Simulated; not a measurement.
# I2Na2O4H8, a composed functional: a self-consistent calculation at fixed positions

Program: an electronic-structure code (development build), plane waves with its own PAW datasets. The cell is strained, with displaced atoms. It was generated, and needn't be a real material.

## Input

Lengths are in Å, energies in eV and positions fractional. Keys for the starting density, mixing and convergence are left out.

```yaml
crystal:
  lattice:
    - [5.780293, -0.022239, 0.059314]
    - [-2.901583, 6.494782, -0.061364]
    - [-0.9331, -3.135427, 6.206482]
  atoms:
    - { symbol: I, position: [0.132189, 0.877134, 0.222576] }
    - { symbol: I, position: [0.868054, 0.124619, 0.781412] }
    - { symbol: Na, position: [0.816991, 0.640784, 0.479982] }
    - { symbol: Na, position: [0.180158, 0.358646, 0.519045] }
    - { symbol: O, position: [0.386851, 0.514101, 0.292572] }
    - { symbol: O, position: [0.617158, 0.485443, 0.713485] }
    - { symbol: O, position: [0.221545, 0.726278, 0.71526] }
    - { symbol: O, position: [0.785205, 0.281346, 0.28526] }
    - { symbol: H, position: [0.380401, 0.846935, 0.730866] }
    - { symbol: H, position: [0.615426, 0.146628, 0.263563] }
    - { symbol: H, position: [0.21418, 0.742321, 0.852394] }
    - { symbol: H, position: [0.788444, 0.259301, 0.146441] }
    - { symbol: H, position: [0.271138, 0.375781, 0.150374] }
    - { symbol: H, position: [0.727006, 0.624524, 0.849563] }
    - { symbol: H, position: [0.343549, 0.632639, 0.282383] }
    - { symbol: H, position: [0.653216, 0.367066, 0.719559] }
kpoints:
  mp_grid: { grid: [4, 3, 3], shift: [0.5, 0.0, 0.0] }
magnetization:
  spin_polarized: false
scf:
  occupations: { method: fermi_dirac }
  lower_state_search: "off"
hamiltonian:
  pseudopotentials: { kind: paw }
  xc: { exchange: r2scan, correlation: pbe }
basis:
  ecutwfc: 500
```

## Result

- Free energy: -20443.0608 eV per cell, -1277.6913 eV per atom (its zero depends on the PAW datasets)
- Energy extrapolated to zero smearing: -20443.0608 eV per cell
- Valence electrons: 84
- k-points at the start of the run: 18
- Spin: not polarised

Electrons near each atom are the smooth valence density's integral over a sphere (radii in Å: I 1.40, Na 1.40, O 0.95, H 0.66). The spheres may overlap, only waves up to 11 Å⁻¹ are summed, and the values aren't ionic charges.

| Atom | Electrons |
|---|---|
| I 1 | 15.16 |
| I 2 | 15.17 |
| Na 3 | 8.35 |
| Na 4 | 8.34 |
| O 5 | 6.00 |
| O 6 | 6.05 |
| O 7 | 6.12 |
| O 8 | 6.06 |
| H 9 | 1.18 |
| H 10 | 0.98 |
| H 11 | 1.14 |
| H 12 | 1.15 |
| H 13 | 0.97 |
| H 14 | 1.04 |
| H 15 | 0.98 |
| H 16 | 1.07 |

Long-wave Fourier components of the smooth valence density, as its integral over the cell times exp(-iG·r), in electrons:

| h k l | d, Å | Re | Im |
|---|---|---|---|
| 0 0 1 | 6.200 | -14.6 | -0.06 |
| 0 1 0 | 5.773 | -3.88 | -0.09 |
| 0 1 -1 | 5.718 | 6.99 | -0.36 |
| 1 -1 0 | 5.274 | 0.39 | -0.08 |
| 1 0 0 | 4.994 | 17.5 | 0.07 |
| 1 0 -1 | 4.687 | 13.6 | 0.54 |
| 1 -1 1 | 4.184 | -23.4 | -0.06 |
| 1 -1 -1 | 3.869 | 10.4 | 0.34 |
| 0 1 1 | 3.504 | 21.2 | -0.17 |
| 0 1 -2 | 3.467 | -18.3 | 0.02 |
| 1 1 -1 | 3.445 | 11.5 | -0.05 |
| 1 0 1 | 3.396 | -13.1 | 0.08 |
| 1 -2 1 | 3.380 | -22.9 | 0.11 |
| 1 -2 0 | 3.300 | -34.8 | -0.08 |

This state isn't known to be the ground state.
